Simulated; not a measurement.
# Cu2Si2O6, r2SCAN: a self-consistent calculation at fixed positions

Program: an electronic-structure code (development build), plane waves with its own PAW datasets. The cell is a known structure type with other elements put in, at an estimated volume. It was generated, and needn't be a real material.

## Input

Lengths are in Å, energies in eV and positions fractional. Keys for the starting density, mixing and convergence are left out.

```yaml
crystal:
  lattice:
    - [4.83754406, 0.0, 0.0]
    - [-2.41877203, 4.1894435, 0.0]
    - [-2.41877203, 1.39648083, 4.77729666]
  atoms:
    - { symbol: Cu, position: [0.0, 0.0, 0.0] }
    - { symbol: Cu, position: [0.5, 0.5, 0.5] }
    - { symbol: Si, position: [0.25, 0.75, 0.75] }
    - { symbol: Si, position: [0.75, 0.25, 0.25] }
    - { symbol: O, position: [0.53, 0.75, 0.75] }
    - { symbol: O, position: [0.25, 0.03, 0.75] }
    - { symbol: O, position: [0.97, 0.47, 0.75] }
    - { symbol: O, position: [0.47, 0.25, 0.25] }
    - { symbol: O, position: [0.75, 0.97, 0.25] }
    - { symbol: O, position: [0.03, 0.53, 0.25] }
kpoints:
  mp_grid: { grid: [5, 5, 4], shift: [0.5, 0.5, 0.0] }
magnetization:
  spin_polarized: false
scf:
  occupations: { method: fermi_dirac }
  lower_state_search: "off"
hamiltonian:
  pseudopotentials: { kind: paw }
  xc: r2scan
basis:
  ecutwfc: 500
```

## Result

- Free energy: -17942.3485 eV per cell, -1794.2348 eV per atom (its zero depends on the PAW datasets)
- Energy extrapolated to zero smearing: -17942.2258 eV per cell
- Valence electrons: 82
- k-points at the start of the run: 33
- Spin: not polarised

Electrons near each atom are the smooth valence density's integral over a sphere (radii in Å: Cu 1.40, Si 1.40, O 0.95). The spheres may overlap, only waves up to 11 Å⁻¹ are summed, and the values aren't ionic charges.

| Atom | Electrons |
|---|---|
| Cu 1 | 18.52 |
| Cu 2 | 18.52 |
| Si 3 | 10.79 |
| Si 4 | 10.79 |
| O 5 | 6.09 |
| O 6 | 6.09 |
| O 7 | 6.09 |
| O 8 | 6.09 |
| O 9 | 6.09 |
| O 10 | 6.09 |

Long-wave Fourier components of the smooth valence density, as its integral over the cell times exp(-iG·r), in electrons:

| h k l | d, Å | Re | Im |
|---|---|---|---|
| 0 1 1 | 3.617 | 21.8 | 0.00 |
| 1 0 -1 | 3.617 | 21.8 | 0.00 |
| 1 -1 0 | 3.617 | 21.8 | 0.00 |
| 0 1 -1 | 2.723 | 34.6 | 0.00 |
| 1 0 1 | 2.723 | 34.6 | 0.00 |
| 1 -1 -2 | 2.723 | 34.6 | 0.00 |
| 1 1 0 | 2.419 | 16.6 | 0.00 |
| 1 -2 -1 | 2.419 | 16.6 | 0.00 |
| 2 -1 -1 | 2.419 | 16.6 | 0.00 |
| 0 0 2 | 2.389 | 1.48 | 0.00 |
| 1 1 1 | 2.158 | 16.0 | 0.00 |
| 1 1 -1 | 2.158 | -16.0 | 0.00 |
| 1 -2 -2 | 2.158 | -16.0 | 0.00 |
| 2 -1 0 | 2.158 | -16.0 | 0.00 |

This state isn't known to be the ground state.
